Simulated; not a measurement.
# Cs2Br2F8, PBE with spin-orbit coupling: a self-consistent calculation at fixed positions

Program: an electronic-structure code (development build), plane waves with its own PAW datasets. The cell is strained, with displaced atoms. It was generated, and needn't be a real material.

## Input

Lengths are in Å, energies in eV and positions fractional. Keys for the starting density, mixing and convergence are left out.

```yaml
crystal:
  lattice:
    - [-0.059435, 6.835181, 0.034769]
    - [5.646099, -0.048216, -0.135762]
    - [2.944404, 3.362096, -6.163837]
  atoms:
    - { symbol: Cs, position: [0.212369, 0.221852, 0.57412] }
    - { symbol: Cs, position: [0.797026, 0.802527, 0.433733] }
    - { symbol: Br, position: [0.494797, 0.969616, 0.014429] }
    - { symbol: Br, position: [0.99694, 0.523432, 0.985785] }
    - { symbol: F, position: [0.35514, 0.861603, 0.317003] }
    - { symbol: F, position: [0.650389, 0.161413, 0.671871] }
    - { symbol: F, position: [0.300979, 0.605745, 0.781469] }
    - { symbol: F, position: [0.933645, 0.632048, 0.763778] }
    - { symbol: F, position: [0.700386, 0.431372, 0.245063] }
    - { symbol: F, position: [0.059525, 0.379178, 0.225766] }
    - { symbol: F, position: [0.800372, 0.978268, 0.985601] }
    - { symbol: F, position: [0.219402, 0.005395, 0.006295] }
kpoints:
  mp_grid: { grid: [3, 4, 3], shift: [0.0, 0.5, 0.0] }
magnetization:
  noncollinear: true
  spin_orbit: true
scf:
  occupations: { method: cold, width: 0.0827 }
hamiltonian:
  pseudopotentials: { kind: paw_fr }
  xc: pbe
basis:
  ecutwfc: 420
```

## Result

- Free energy: -23381.0760 eV per cell, -1948.4230 eV per atom (its zero depends on the PAW datasets)
- Energy extrapolated to zero smearing: -23381.0760 eV per cell
- Valence electrons: 88
- k-points at the start of the run: 18
- Spin: spinor wavefunctions, with every site's spin moment under 0.01 μB

Electrons near each atom are the smooth valence density's integral over a sphere (radii in Å: Cs 1.40, Br 1.40, F 0.96). The spheres may overlap, only waves up to 11 Å⁻¹ are summed, and the values aren't ionic charges.

| Atom | Electrons |
|---|---|
| Cs 1 | 6.70 |
| Cs 2 | 6.70 |
| Br 3 | 6.30 |
| Br 4 | 6.78 |
| F 5 | 6.66 |
| F 6 | 6.60 |
| F 7 | 6.67 |
| F 8 | 6.73 |
| F 9 | 6.65 |
| F 10 | 6.68 |
| F 11 | 6.63 |
| F 12 | 6.65 |

Long-wave Fourier components of the smooth valence density, as the integral over the cell of the density times exp(-iG·r), in electrons:

| h k l | d, Å | Re | Im |
|---|---|---|---|
| 0 0 1 | 6.108 | 9.15 | 0.32 |
| 1 0 0 | 5.989 | 6.93 | 0.16 |
| 1 0 1 | 5.940 | 7.16 | -0.81 |
| 0 1 1 | 5.218 | 2.95 | 3.02 |
| 0 1 0 | 5.029 | 3.28 | 2.91 |
| 1 -1 0 | 4.387 | -13.8 | -1.28 |
| 1 1 1 | 4.315 | -22.2 | 0.35 |
| 1 -1 -1 | 3.639 | -5.07 | 0.86 |
| 1 1 2 | 3.577 | -7.49 | 4.25 |
| 1 0 -1 | 3.513 | 4.35 | -2.47 |
| 1 -1 1 | 3.491 | -6.33 | 0.55 |
| 1 0 2 | 3.483 | 3.06 | 0.04 |
| 1 1 0 | 3.473 | -9.48 | -0.75 |
| 2 0 1 | 3.417 | -0.09 | 0.92 |

This state isn't known to be the ground state.
